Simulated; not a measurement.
# Li4Sb4Rh, r2SCAN: a self-consistent calculation at fixed positions

Program: an electronic-structure code (development build), plane waves with its own PAW datasets. The cell is a known structure type with other elements put in, at an estimated volume. It was generated, and needn't be a real material.

## Input

Lengths are in Å, energies in eV and positions fractional. Keys for the starting density, mixing and convergence are left out.

```yaml
crystal:
  lattice:
    - [0.0, 0.0, 5.11668284]
    - [3.94232134, -3.94232134, 2.55834142]
    - [3.94232134, 3.94232134, -2.55834142]
  atoms:
    - { symbol: Li, position: [0.211, 0.184, 0.606] }
    - { symbol: Li, position: [0.395, 0.394, 0.184] }
    - { symbol: Li, position: [0.789, 0.816, 0.394] }
    - { symbol: Li, position: [0.605, 0.606, 0.816] }
    - { symbol: Sb, position: [0.292, 0.774, 0.358] }
    - { symbol: Sb, position: [0.066, 0.642, 0.774] }
    - { symbol: Sb, position: [0.708, 0.226, 0.642] }
    - { symbol: Sb, position: [0.934, 0.358, 0.226] }
    - { symbol: Rh, position: [0.0, 0.0, 0.0] }
kpoints:
  mp_grid: { grid: [4, 3, 3], shift: [0.0, 0.0, 0.0] }
magnetization:
  spin_polarized: false
scf:
  occupations: { method: tetrahedron }
  lower_state_search: "off"
hamiltonian:
  pseudopotentials: { kind: paw }
  xc: r2scan
basis:
  ecutwfc: 500
```

## Result

- Free energy: -33229.8878 eV per cell, -3692.2098 eV per atom (its zero depends on the PAW datasets)
- Valence electrons: 89
- k-points at the start of the run: 19
- Spin: not polarised

Electrons near each atom are the smooth valence density's integral over a sphere (radii in Å: Li 1.40, Sb 1.40, Rh 1.40). The spheres may overlap, only waves up to 11 Å⁻¹ are summed, and the values aren't ionic charges.

| Atom | Electrons |
|---|---|
| Li 1 | 3.21 |
| Li 2 | 3.21 |
| Li 3 | 3.21 |
| Li 4 | 3.21 |
| Sb 5 | 13.39 |
| Sb 6 | 13.39 |
| Sb 7 | 13.39 |
| Sb 8 | 13.39 |
| Rh 9 | 16.95 |

Long-wave Fourier components of the smooth valence density, as its integral over the cell times exp(-iG·r), in electrons:

| h k l | d, Å | Re | Im |
|---|---|---|---|
| 0 0 1 | 5.575 | 0.82 | 0.00 |
| 0 1 0 | 5.575 | 0.82 | 0.00 |
| 1 0 0 | 4.292 | 25.8 | 0.00 |
| 1 0 -1 | 4.292 | 25.8 | 0.00 |
| 1 1 0 | 4.292 | 25.8 | 0.00 |
| 1 1 -1 | 4.292 | 25.8 | 0.00 |
| 0 1 1 | 3.942 | 6.23 | 0.00 |
| 0 1 -1 | 3.942 | 6.23 | 0.00 |
| 1 0 1 | 2.903 | 7.82 | 0.00 |
| 1 0 -2 | 2.903 | -14.8 | 0.00 |
| 1 1 1 | 2.903 | -14.8 | 0.00 |
| 1 1 -2 | 2.903 | 7.83 | 0.00 |
| 1 2 0 | 2.903 | 7.83 | 0.00 |
| 1 2 -1 | 2.903 | -14.8 | 0.00 |

This state isn't known to be the ground state.
